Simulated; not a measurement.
# Cd2Se2, BLYP: a self-consistent calculation at fixed positions

Program: an electronic-structure code (development build), plane waves with its own PAW datasets. The cell is strained, with displaced atoms. It was generated, and needn't be a real material.

## Input

Lengths are in Å, energies in eV and positions fractional. Keys for the starting density, mixing and convergence are left out.

```yaml
crystal:
  lattice:
    - [4.334156, 0.013811, -0.024553]
    - [-2.155117, 3.741751, 0.007284]
    - [-0.040084, -0.009411, 7.074685]
  atoms:
    - { symbol: Cd, position: [0.384586, 0.710047, 0.006936] }
    - { symbol: Cd, position: [0.635295, 0.382794, 0.481346] }
    - { symbol: Se, position: [0.332312, 0.604857, 0.40211] }
    - { symbol: Se, position: [0.632519, 0.340518, 0.91947] }
kpoints:
  mp_grid: { grid: [5, 5, 3], shift: [0.5, 0.5, 0.0] }
magnetization:
  spin_polarized: false
scf:
  occupations: { method: fermi_dirac }
  lower_state_search: "off"
hamiltonian:
  pseudopotentials: { kind: paw }
  xc: blyp
basis:
  ecutwfc: 420
```

## Result

- Free energy: -27500.4473 eV per cell, -6875.1118 eV per atom (its zero depends on the PAW datasets)
- Energy extrapolated to zero smearing: -27500.4472 eV per cell
- Valence electrons: 72
- k-points at the start of the run: 38
- Spin: not polarised

Electrons near each atom are the smooth valence density's integral over a sphere (radii in Å: Cd 1.40, Se 1.40). The spheres may overlap, only waves up to 11 Å⁻¹ are summed, and the values aren't ionic charges.

| Atom | Electrons |
|---|---|
| Cd 1 | 18.83 |
| Cd 2 | 19.08 |
| Se 3 | 15.57 |
| Se 4 | 15.16 |

Long-wave Fourier components of the smooth valence density, as its integral over the cell times exp(-iG·r), in electrons:

| h k l | d, Å | Re | Im |
|---|---|---|---|
| 0 0 1 | 7.074 | 1.01 | -4.29 |
| 1 0 0 | 3.763 | -36.0 | -0.32 |
| 0 1 0 | 3.749 | -31.5 | 1.65 |
| 1 -1 0 | 3.742 | -12.1 | -1.32 |
| 0 0 2 | 3.537 | 39.5 | 23.7 |
| 1 0 -1 | 3.337 | 5.71 | -5.46 |
| 1 -1 -1 | 3.319 | -18.6 | 7.85 |
| 0 1 -1 | 3.316 | 0.64 | 5.28 |
| 0 1 1 | 3.309 | 17.3 | 12.6 |
| 1 0 1 | 3.307 | -12.6 | -3.22 |
| 1 -1 1 | 3.296 | 3.34 | 7.37 |
| 1 0 -2 | 2.592 | -21.0 | 13.1 |
| 1 -1 -2 | 2.581 | -10.0 | 0.23 |
| 0 1 -2 | 2.576 | -21.2 | 15.0 |

This state isn't known to be the ground state.
